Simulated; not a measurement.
# FeF6Rb2Ta, PBEsol +U: a self-consistent calculation at fixed positions

Program: an electronic-structure code (development build), plane waves with its own PAW datasets. The cell is a known structure type with other elements put in, at an estimated volume. It was generated, and needn't be a real material.

## Input

Lengths are in Å, energies in eV and positions fractional. Keys for the starting density, mixing and convergence are left out.

```yaml
crystal:
  lattice:
    - [0.0, 4.190574, 4.190574]
    - [4.190574, 0.0, 4.190574]
    - [4.190574, 4.190574, 0.0]
  atoms:
    - { symbol: Fe, position: [0.0, 0.0, 0.0] }
    - { symbol: F, position: [0.7716, 0.2284, 0.2284] }
    - { symbol: F, position: [0.2284, 0.7716, 0.2284] }
    - { symbol: F, position: [0.2284, 0.7716, 0.7716] }
    - { symbol: F, position: [0.7716, 0.2284, 0.7716] }
    - { symbol: F, position: [0.2284, 0.2284, 0.7716] }
    - { symbol: F, position: [0.7716, 0.7716, 0.2284] }
    - { symbol: Rb, position: [0.25, 0.25, 0.25] }
    - { symbol: Rb, position: [0.75, 0.75, 0.75] }
    - { symbol: Ta, position: [0.5, 0.5, 0.5] }
kpoints:
  mp_grid: { grid: [4, 4, 4], shift: [0.0, 0.0, 0.0] }
magnetization:
  spin_polarized: true
scf:
  occupations: { method: fermi_dirac, width: 0.0141 }
hamiltonian:
  pseudopotentials: { kind: paw }
  xc: pbesol
  hubbard:
    projectors: all-electron-ortho-atomic
    sites:
      - { species: Fe, l: d, u_eff: 2.27 }
      - { species: F, l: p, u_eff: 0.0 }
    v: [{ species: [Fe, F], l: [d, p], v: 1.39, r_cut: 2.297 }]
basis:
  ecutwfc: 420
```

## Result

- Free energy: -25494.9196 eV per cell, -2549.4920 eV per atom (its zero depends on the PAW datasets)
- Energy extrapolated to zero smearing: -25494.9192 eV per cell
- Valence electrons: 89
- k-points at the start of the run: 36 (the crystal's symmetry wasn't imposed)
- Spin: collinear
- Total spin moment of the cell: about 7.0 μB

Electrons near each atom are the smooth valence density's integral over a sphere (radii in Å: Fe 1.40, F 0.96, Rb 1.40, Ta 1.40). The spheres may overlap, only waves up to 11 Å⁻¹ are summed, and the values aren't ionic charges. The spin moments are the program's own, from other spheres that don't overlap.

| Atom | Electrons | Spin moment, μB |
|---|---|---|
| Fe 1 | 16.55 | 3.22 |
| F 2 | 6.73 | 0.07 |
| F 3 | 6.73 | 0.07 |
| F 4 | 6.73 | 0.07 |
| F 5 | 6.73 | 0.07 |
| F 6 | 6.73 | 0.06 |
| F 7 | 6.73 | 0.06 |
| Rb 8 | 7.48 | 0.02 |
| Rb 9 | 7.48 | 0.02 |
| Ta 10 | 11.09 | 1.43 |

Long-wave Fourier components of the smooth valence density, as its integral over the cell times exp(-iG·r), in electrons:

| h k l | d, Å | Re | Im |
|---|---|---|---|
| 0 0 1 | 4.839 | 9.20 | 0.00 |
| 0 1 0 | 4.839 | 9.23 | 0.00 |
| 1 0 0 | 4.839 | 9.23 | 0.00 |
| 1 1 1 | 4.839 | 9.20 | 0.00 |
| 0 1 1 | 4.191 | 23.3 | 0.00 |
| 1 0 1 | 4.191 | 23.2 | 0.00 |
| 1 1 0 | 4.191 | 23.2 | 0.00 |
| 0 1 -1 | 2.963 | 15.9 | 0.00 |
| 1 0 -1 | 2.963 | 15.9 | 0.00 |
| 1 1 2 | 2.963 | 15.8 | 0.00 |
| 1 -1 0 | 2.963 | 16.0 | 0.00 |
| 1 2 1 | 2.963 | 15.9 | 0.00 |
| 2 1 1 | 2.963 | 15.9 | 0.00 |
| 0 1 2 | 2.527 | 3.61 | 0.00 |

This state isn't known to be the ground state.
